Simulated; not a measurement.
# H2Ru2Tb, PBE +U: a self-consistent calculation at fixed positions

Program: an electronic-structure code (development build), plane waves with its own PAW datasets. The cell is a known structure type with other elements put in, at an estimated volume. It was generated, and needn't be a real material.

## Input

Lengths are in Å, energies in eV and positions fractional. Keys for the starting density, mixing and convergence are left out.

```yaml
crystal:
  lattice:
    - [0.0, 3.83615791, 0.0]
    - [3.83615791, 0.0, 0.0]
    - [1.91807895, 1.91807895, -4.51207875]
  atoms:
    - { symbol: H, position: [0.378, 0.378, 0.244] }
    - { symbol: H, position: [0.622, 0.622, 0.756] }
    - { symbol: Ru, position: [0.75, 0.25, 0.5], spin: 2.0 }
    - { symbol: Ru, position: [0.25, 0.75, 0.5], spin: 2.0 }
    - { symbol: Tb, position: [0.0, 0.0, 0.0], spin: 6.0 }
kpoints:
  mp_grid: { grid: [5, 5, 4], shift: [0.0, 0.0, 0.0] }
magnetization:
  spin_polarized: true
scf:
  occupations: { method: tetrahedron }
hamiltonian:
  pseudopotentials: { kind: paw }
  xc: pbe
  hubbard:
    projectors: all-electron-ortho-atomic
    sites:
      - { species: Ru, l: d, u_eff: 3.27 }
      - { species: Tb, l: f, u_eff: 7.25 }
basis:
  ecutwfc: 420
```

## Result

- Free energy: -21726.0981 eV per cell, -4345.2196 eV per atom (its zero depends on the PAW datasets)
- Valence electrons: 53
- k-points at the start of the run: 51 (the crystal's symmetry wasn't imposed)
- Spin: collinear
- Total spin moment of the cell: about 3.2 μB

Electrons near each atom are the smooth valence density's integral over a sphere (radii in Å: H 0.66, Ru 1.40, Tb 1.40). The spheres may overlap, only waves up to 11 Å⁻¹ are summed, and the values aren't ionic charges. The spin moments are the program's own, from other spheres that don't overlap.

| Atom | Electrons | Spin moment, μB |
|---|---|---|
| H 1 | 0.55 | -0.01 |
| H 2 | 0.55 | -0.01 |
| Ru 3 | 15.19 | -1.27 |
| Ru 4 | 15.19 | -1.27 |
| Tb 5 | 16.77 | 6.13 |

Long-wave Fourier components of the smooth valence density, as its integral over the cell times exp(-iG·r), in electrons:

| h k l | d, Å | Re | Im |
|---|---|---|---|
| 0 0 1 | 4.512 | -10.7 | 0.00 |
| 0 1 0 | 3.530 | 11.9 | 0.00 |
| 1 0 0 | 3.530 | 11.9 | 0.00 |
| 0 1 1 | 3.530 | 11.9 | 0.00 |
| 1 0 1 | 3.530 | 11.9 | 0.00 |
| 1 1 1 | 2.713 | -5.83 | 0.00 |
| 1 -1 0 | 2.713 | -5.83 | 0.00 |
| 0 1 -1 | 2.367 | 9.83 | 0.00 |
| 1 0 -1 | 2.367 | 9.85 | 0.00 |
| 0 1 2 | 2.367 | 9.83 | 0.00 |
| 1 0 2 | 2.367 | 9.85 | 0.00 |
| 1 1 0 | 2.325 | 23.7 | 0.00 |
| 1 -1 1 | 2.325 | 23.7 | 0.00 |
| 1 -1 -1 | 2.325 | 23.7 | 0.00 |

This state isn't known to be the ground state. An open f shell has many self-consistent states, and a run often ends in a higher one.
